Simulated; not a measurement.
# B2Cu4O8, a composed functional: a self-consistent calculation at fixed positions

Program: an electronic-structure code (development build), plane waves with its own PAW datasets. The cell is a known structure type with other elements put in, at an estimated volume. It was generated, and needn't be a real material.

## Input

Lengths are in Å, energies in eV and positions fractional. Keys for the starting density, mixing and convergence are left out.

```yaml
crystal:
  lattice:
    - [0.0, 3.75416257, 3.75416257]
    - [3.75416257, 0.0, 3.75416257]
    - [3.75416257, 3.75416257, 0.0]
  atoms:
    - { symbol: B, position: [0.125, 0.125, 0.125] }
    - { symbol: B, position: [0.875, 0.875, 0.875] }
    - { symbol: Cu, position: [0.5, 0.5, 0.5] }
    - { symbol: Cu, position: [0.0, 0.5, 0.5] }
    - { symbol: Cu, position: [0.5, 0.5, 0.0] }
    - { symbol: Cu, position: [0.5, 0.0, 0.5] }
    - { symbol: O, position: [0.2441, 0.2441, 0.2441] }
    - { symbol: O, position: [0.2323, 0.7559, 0.7559] }
    - { symbol: O, position: [0.2441, 0.2441, 0.7677] }
    - { symbol: O, position: [0.7559, 0.2323, 0.7559] }
    - { symbol: O, position: [0.7677, 0.2441, 0.2441] }
    - { symbol: O, position: [0.7559, 0.7559, 0.7559] }
    - { symbol: O, position: [0.2441, 0.7677, 0.2441] }
    - { symbol: O, position: [0.7559, 0.7559, 0.2323] }
kpoints:
  mp_grid: { grid: [4, 4, 4], shift: [0.0, 0.0, 0.0] }
magnetization:
  spin_polarized: false
scf:
  occupations: { method: fermi_dirac, width: 0.0343 }
  lower_state_search: "off"
hamiltonian:
  pseudopotentials: { kind: paw }
  xc: { exchange: { pbe: 0.58, b88: 0.42 }, correlation: vwn5 }
basis:
  ecutwfc: 420
```

## Result

- Free energy: -31559.8522 eV per cell, -2254.2752 eV per atom (its zero depends on the PAW datasets)
- Energy extrapolated to zero smearing: -31559.8264 eV per cell
- Valence electrons: 130
- k-points at the start of the run: 8
- Spin: not polarised

Electrons near each atom are the smooth valence density's integral over a sphere (radii in Å: B 1.15, Cu 1.40, O 0.95). The spheres may overlap, only waves up to 11 Å⁻¹ are summed, and the values aren't ionic charges.

| Atom | Electrons |
|---|---|
| B 1 | 4.00 |
| B 2 | 4.00 |
| Cu 3 | 20.06 |
| Cu 4 | 20.06 |
| Cu 5 | 20.06 |
| Cu 6 | 20.06 |
| O 7 | 5.85 |
| O 8 | 5.85 |
| O 9 | 5.85 |
| O 10 | 5.85 |
| O 11 | 5.85 |
| O 12 | 5.85 |
| O 13 | 5.85 |
| O 14 | 5.85 |

Long-wave Fourier components of the smooth valence density, as its integral over the cell times exp(-iG·r), in electrons:

| h k l | d, Å | Re | Im |
|---|---|---|---|
| 0 1 0 | 4.335 | -27.8 | 0.00 |
| 1 0 0 | 4.335 | -27.8 | 0.00 |
| 0 0 1 | 4.335 | -27.8 | 0.00 |
| 1 1 1 | 4.335 | 27.8 | 0.00 |
| 1 2 1 | 2.655 | -1.96 | 0.00 |
| 2 1 1 | 2.655 | -1.96 | 0.00 |
| 0 1 -1 | 2.655 | 1.96 | 0.00 |
| 1 0 -1 | 2.655 | 1.96 | 0.00 |
| 1 -1 0 | 2.655 | 1.96 | 0.00 |
| 1 1 2 | 2.655 | -1.96 | 0.00 |
| 1 2 0 | 2.264 | -26.4 | 0.00 |
| 2 1 0 | 2.264 | -26.4 | 0.00 |
| 0 2 1 | 2.264 | -26.4 | 0.00 |
| 2 0 1 | 2.264 | -26.4 | 0.00 |

This state isn't known to be the ground state.
